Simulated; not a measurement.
# N4C4Na4S4, a composed functional: a self-consistent calculation at fixed positions

Program: an electronic-structure code (development build), plane waves with its own PAW datasets. The cell is strained, with displaced atoms. It was generated, and needn't be a real material.

## Input

Lengths are in Å, energies in eV and positions fractional. Keys for the starting density, mixing and convergence are left out.

```yaml
crystal:
  lattice:
    - [3.939129, 0.005067, 0.00493]
    - [0.007033, 5.450483, -0.019756]
    - [0.016222, -0.046827, 12.84854]
  atoms:
    - { symbol: "N", position: [0.256744, 0.706334, 0.060075] }
    - { symbol: "N", position: [0.264094, 0.775495, 0.556461] }
    - { symbol: "N", position: [0.75372, 0.307249, 0.934199] }
    - { symbol: "N", position: [0.761158, 0.199582, 0.437333] }
    - { symbol: C, position: [0.245104, 0.87945, 0.110852] }
    - { symbol: C, position: [0.267587, 0.614927, 0.614153] }
    - { symbol: C, position: [0.734001, 0.098672, 0.877447] }
    - { symbol: C, position: [0.749715, 0.390872, 0.382669] }
    - { symbol: Na, position: [0.251855, 0.934867, 0.392812] }
    - { symbol: Na, position: [0.22111, 0.553756, 0.902962] }
    - { symbol: Na, position: [0.753071, 0.045382, 0.605842] }
    - { symbol: Na, position: [0.745147, 0.452777, 0.107812] }
    - { symbol: S, position: [0.235032, 0.116726, 0.188059] }
    - { symbol: S, position: [0.261774, 0.36562, 0.691156] }
    - { symbol: S, position: [0.75356, 0.873392, 0.819984] }
    - { symbol: S, position: [0.753974, 0.608475, 0.320978] }
kpoints:
  mp_grid: { grid: [5, 4, 2], shift: [0.0, 0.5, 0.0] }
magnetization:
  spin_polarized: false
scf:
  occupations: { method: gaussian, width: 0.2161 }
  lower_state_search: "off"
hamiltonian:
  pseudopotentials: { kind: paw }
  xc:
    exchange: { pbe: { weight: 1.0, kappa: 1.063, mu: 0.2599 } }
    correlation: lyp
basis:
  ecutwfc: 420
```

## Result

- Free energy: -12198.4480 eV per cell, -762.4030 eV per atom (its zero depends on the PAW datasets)
- Energy extrapolated to zero smearing: -12198.4480 eV per cell
- Valence electrons: 96
- k-points at the start of the run: 20
- Spin: not polarised

Electrons near each atom are the smooth valence density's integral over a sphere (radii in Å: N 1.02, C 1.06, Na 1.40, S 1.32). The spheres may overlap, only waves up to 11 Å⁻¹ are summed, and the values aren't ionic charges.

| Atom | Electrons |
|---|---|
| N 1 | 5.45 |
| N 2 | 5.41 |
| N 3 | 5.00 |
| N 4 | 5.17 |
| C 5 | 4.99 |
| C 6 | 4.87 |
| C 7 | 4.69 |
| C 8 | 4.94 |
| Na 9 | 8.38 |
| Na 10 | 8.46 |
| Na 11 | 8.33 |
| Na 12 | 8.33 |
| S 13 | 5.74 |
| S 14 | 5.62 |
| S 15 | 6.15 |
| S 16 | 6.17 |

Long-wave Fourier components of the smooth valence density, as its integral over the cell times exp(-iG·r), in electrons:

| h k l | d, Å | Re | Im |
|---|---|---|---|
| 0 0 1 | 12.848 | 0.23 | -0.33 |
| 0 0 2 | 6.424 | 9.70 | 1.22 |
| 0 1 0 | 5.450 | -0.84 | 1.35 |
| 0 1 -1 | 5.031 | -16.0 | -0.49 |
| 0 1 1 | 5.005 | -15.0 | 0.60 |
| 0 0 3 | 4.283 | 0.46 | 0.02 |
| 0 1 -2 | 4.171 | -2.15 | 2.30 |
| 0 1 2 | 4.141 | -0.17 | 2.09 |
| 1 0 0 | 3.939 | 0.74 | 0.22 |
| 1 0 1 | 3.769 | 0.63 | -0.57 |
| 1 0 -1 | 3.763 | 1.70 | -0.36 |
| 0 1 -3 | 3.380 | -4.60 | 0.55 |
| 1 0 2 | 3.362 | -2.43 | 0.67 |
| 0 1 3 | 3.356 | -4.34 | 0.14 |

This state isn't known to be the ground state.
